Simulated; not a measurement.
# SbTe4Na3, r2SCAN: a self-consistent calculation at fixed positions

Program: an electronic-structure code (development build), plane waves with its own PAW datasets. The cell is a known structure type with other elements put in, then strained and with its atoms displaced. It was generated, and needn't be a real material.

## Input

Lengths are in Å, energies in eV and positions fractional. Keys for the starting density, mixing and convergence are left out.

```yaml
crystal:
  lattice:
    - [-3.913642, 3.997386, 3.906882]
    - [3.999226, -3.861741, 3.856821]
    - [3.754102, 3.7022, -3.771237]
  atoms:
    - { symbol: Sb, position: [0.993018, 0.987618, 0.016317] }
    - { symbol: Te, position: [0.364215, 0.366007, 0.394646] }
    - { symbol: Te, position: [0.617503, 0.979257, 0.984576] }
    - { symbol: Te, position: [0.99777, 0.023026, 0.621006] }
    - { symbol: Te, position: [0.995063, 0.63029, 0.983714] }
    - { symbol: Na, position: [0.012385, 0.528723, 0.511682] }
    - { symbol: Na, position: [0.502183, 0.959378, 0.492931] }
    - { symbol: Na, position: [0.487345, 0.486139, 0.979758] }
kpoints:
  mp_grid: { grid: [3, 3, 4], shift: [0.5, 0.0, 0.5] }
magnetization:
  spin_polarized: false
scf:
  occupations: { method: fermi_dirac }
  lower_state_search: "off"
hamiltonian:
  pseudopotentials: { kind: paw }
  xc: r2scan
basis:
  ecutwfc: 500
```

## Result

- Free energy: -38947.5198 eV per cell, -4868.4400 eV per atom (its zero depends on the PAW datasets)
- Energy extrapolated to zero smearing: -38947.5195 eV per cell
- Valence electrons: 106
- k-points at the start of the run: 18
- Spin: not polarised

Electrons near each atom are the smooth valence density's integral over a sphere (radii in Å: Sb 1.40, Te 1.40, Na 1.40). The spheres may overlap, only waves up to 11 Å⁻¹ are summed, and the values aren't ionic charges.

| Atom | Electrons |
|---|---|
| Sb 1 | 13.58 |
| Te 2 | 14.26 |
| Te 3 | 14.31 |
| Te 4 | 14.23 |
| Te 5 | 14.39 |
| Na 6 | 8.22 |
| Na 7 | 8.24 |
| Na 8 | 8.22 |

Long-wave Fourier components of the smooth valence density, as its integral over the cell times exp(-iG·r), in electrons:

| h k l | d, Å | Re | Im |
|---|---|---|---|
| 1 -1 0 | 5.576 | 14.0 | 3.29 |
| 1 0 0 | 5.562 | 12.5 | -1.08 |
| 0 1 0 | 5.547 | 12.8 | 3.28 |
| 1 0 -1 | 5.420 | 12.1 | 3.86 |
| 0 1 -1 | 5.367 | 11.7 | 5.72 |
| 0 0 1 | 5.347 | 10.5 | 3.65 |
| 1 1 -1 | 3.879 | 0.80 | 2.42 |
| 1 -1 -1 | 3.873 | 0.87 | -1.79 |
| 1 -1 1 | 3.845 | -1.12 | -3.91 |
| 2 -1 0 | 3.220 | -1.17 | -26.3 |
| 1 -2 0 | 3.211 | -0.53 | 33.7 |
| 1 1 0 | 3.203 | -3.93 | 23.9 |
| 2 -1 -1 | 3.199 | -1.90 | -18.7 |
| 2 0 -1 | 3.198 | 0.26 | -23.1 |

This state isn't known to be the ground state.
